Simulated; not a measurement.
# Te3, a composed functional: a self-consistent calculation at fixed positions

Program: an electronic-structure code (development build), plane waves with its own PAW datasets. The cell is a known structure type with other elements put in, at an estimated volume. It was generated, and needn't be a real material.

## Input

Lengths are in Å, energies in eV and positions fractional. Keys for the starting density, mixing and convergence are left out.

```yaml
crystal:
  lattice:
    - [4.751076, 0.0, 0.0]
    - [-2.375532, 4.114555, 0.0]
    - [0.0, 0.0, 5.399379]
  atoms:
    - { symbol: Te, position: [0.217, 0.0, 0.16667] }
    - { symbol: Te, position: [0.0, 0.217, 0.83334] }
    - { symbol: Te, position: [0.783, 0.783, 0.5] }
kpoints:
  mp_grid: { grid: [5, 5, 4], shift: [0.0, 0.0, 0.5] }
magnetization:
  spin_polarized: false
scf:
  occupations: { method: gaussian, width: 0.2483 }
  lower_state_search: "off"
hamiltonian:
  pseudopotentials: { kind: paw }
  xc: { exchange: r2scan, correlation: pbe }
basis:
  ecutwfc: 500
```

## Result

- Free energy: -20982.1216 eV per cell, -6994.0405 eV per atom (its zero depends on the PAW datasets)
- Energy extrapolated to zero smearing: -20982.1216 eV per cell
- Valence electrons: 48
- k-points at the start of the run: 14
- Spin: not polarised

Electrons near each atom are the smooth valence density's integral over a sphere (radii in Å: Te 1.40). The spheres may overlap, only waves up to 11 Å⁻¹ are summed, and the values aren't ionic charges.

| Atom | Electrons |
|---|---|
| Te 1 | 14.26 |
| Te 2 | 14.26 |
| Te 3 | 14.26 |

Long-wave Fourier components of the smooth valence density, as its integral over the cell times exp(-iG·r), in electrons:

| h k l | d, Å | Re | Im |
|---|---|---|---|
| 1 -1 0 | 4.115 | 16.4 | 0.00 |
| 0 1 0 | 4.115 | 16.4 | 0.00 |
| 1 0 0 | 4.115 | 16.4 | 0.00 |
| 0 1 1 | 3.273 | 12.5 | -21.7 |
| 0 1 -1 | 3.273 | -4.48 | -7.76 |
| 1 -1 1 | 3.273 | -25.1 | 0.00 |
| 1 -1 -1 | 3.273 | 8.96 | 0.00 |
| 1 0 1 | 3.273 | -4.48 | -7.76 |
| 1 0 -1 | 3.273 | 12.5 | -21.7 |
| 1 -2 0 | 2.376 | -3.75 | -11.3 |
| 1 1 0 | 2.376 | -3.75 | -11.3 |
| 2 -1 0 | 2.376 | -3.75 | 11.3 |
| 1 -1 2 | 2.257 | -6.49 | 0.00 |
| 1 -1 -2 | 2.257 | 17.5 | 0.00 |

This state isn't known to be the ground state.
